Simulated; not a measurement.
# Sc, PBE: a self-consistent calculation at fixed positions

Program: an electronic-structure code (development build), plane waves with its own PAW datasets. The cell is a known structure type with other elements put in, at an estimated volume. It was generated, and needn't be a real material.

## Input

Lengths are in Å, energies in eV and positions fractional. Keys for the starting density, mixing and convergence are left out.

```yaml
crystal:
  lattice:
    - [-1.781442, 1.781442, 1.781442]
    - [1.781442, -1.781442, 1.781442]
    - [1.781442, 1.781442, -1.781442]
  atoms:
    - { symbol: Sc, position: [0.0, 0.0, 0.0] }
kpoints:
  mp_grid: { grid: [7, 7, 7], shift: [0.5, 0.5, 0.5] }
magnetization:
  spin_polarized: false
scf:
  occupations: { method: fermi_dirac }
  lower_state_search: "off"
hamiltonian:
  pseudopotentials: { kind: paw }
  xc: pbe
basis:
  ecutwfc: 420
```

## Result

- Free energy: -2135.7019 eV per cell, -2135.7019 eV per atom (its zero depends on the PAW datasets)
- Energy extrapolated to zero smearing: -2135.6618 eV per cell
- Valence electrons: 11
- k-points at the start of the run: 20
- Spin: not polarised

Electrons near each atom are the smooth valence density's integral over a sphere (radii in Å: Sc 1.40). The spheres may overlap, only waves up to 11 Å⁻¹ are summed, and the values aren't ionic charges.

| Atom | Electrons |
|---|---|
| Sc 1 | 9.57 |

Long-wave Fourier components of the smooth valence density, as its integral over the cell times exp(-iG·r), in electrons:

| h k l | d, Å | Re | Im |
|---|---|---|---|
| 0 0 1 | 2.519 | 5.34 | 0.00 |
| 0 1 0 | 2.519 | 5.34 | 0.00 |
| 0 1 -1 | 2.519 | 5.34 | 0.00 |
| 1 0 0 | 2.519 | 5.34 | 0.00 |
| 1 0 -1 | 2.519 | 5.34 | 0.00 |
| 1 -1 0 | 2.519 | 5.34 | 0.00 |
| 1 1 -1 | 1.781 | 3.52 | 0.00 |
| 1 -1 1 | 1.781 | 3.52 | 0.00 |
| 1 -1 -1 | 1.781 | 3.52 | 0.00 |
| 0 1 1 | 1.454 | 2.22 | 0.00 |
| 0 1 -2 | 1.454 | 2.22 | 0.00 |
| 0 2 -1 | 1.454 | 2.22 | 0.00 |
| 1 0 1 | 1.454 | 2.22 | 0.00 |
| 1 0 -2 | 1.454 | 2.22 | 0.00 |

This state isn't known to be the ground state.
